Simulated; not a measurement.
# AgBiSe2, PBE: a self-consistent calculation at fixed positions

Program: an electronic-structure code (development build), plane waves with its own PAW datasets. The cell matches entry 9011022 of the Crystallography Open Database, at 1.010 times its volume per atom.

## Input

Lengths are in Å, energies in eV and positions fractional. Keys for the starting density, mixing and convergence are left out.

```yaml
crystal:
  lattice:
    - [1.239229, -3.990952, 0.0]
    - [0.0, 2.187864, -3.56043]
    - [5.806874, 3.990952, 0.0]
  atoms:
    - { symbol: Ag, position: [0.0, 0.0, 0.0] }
    - { symbol: Bi, position: [0.5, 0.5, 0.5] }
    - { symbol: Se, position: [0.26, 0.74, 0.78] }
    - { symbol: Se, position: [0.74, 0.26, 0.22] }
kpoints:
  mp_grid: { grid: [5, 5, 3], shift: [0.0, 0.0, 0.5] }
magnetization:
  spin_polarized: false
scf:
  occupations: { method: fermi_dirac }
  lower_state_search: "off"
hamiltonian:
  pseudopotentials: { kind: paw }
  xc: pbe
basis:
  ecutwfc: 420
```

## Result

- Free energy: -30926.1911 eV per cell, -7731.5478 eV per atom (its zero depends on the PAW datasets)
- Energy extrapolated to zero smearing: -30926.1831 eV per cell
- Valence electrons: 66
- k-points at the start of the run: 24
- Spin: not polarised

Electrons near each atom are the smooth valence density's integral over a sphere (radii in Å: Ag 1.40, Bi 1.40, Se 1.40). The spheres may overlap, only waves up to 11 Å⁻¹ are summed, and the values aren't ionic charges.

| Atom | Electrons |
|---|---|
| Ag 1 | 17.97 |
| Bi 2 | 12.61 |
| Se 3 | 14.94 |
| Se 4 | 14.94 |

Long-wave Fourier components of the smooth valence density, as its integral over the cell times exp(-iG·r), in electrons:

| h k l | d, Å | Re | Im |
|---|---|---|---|
| 0 0 1 | 6.620 | 10.0 | 0.00 |
| 0 1 0 | 3.560 | 3.39 | 0.00 |
| 1 0 0 | 3.560 | 3.39 | 0.00 |
| 1 -1 -1 | 3.560 | 3.39 | 0.00 |
| 1 0 -1 | 3.400 | -0.73 | 0.00 |
| 0 1 1 | 3.400 | -0.73 | 0.00 |
| 1 -1 0 | 3.400 | -0.73 | 0.00 |
| 0 0 2 | 3.310 | 0.57 | 0.00 |
| 0 1 -1 | 2.925 | 40.7 | 0.00 |
| 1 0 1 | 2.925 | 40.7 | 0.00 |
| 1 -1 -2 | 2.925 | 40.7 | 0.00 |
| 0 1 2 | 2.675 | -1.47 | 0.00 |
| 1 0 -2 | 2.675 | -1.47 | 0.00 |
| 1 -1 1 | 2.675 | -1.47 | 0.00 |

This state isn't known to be the ground state.
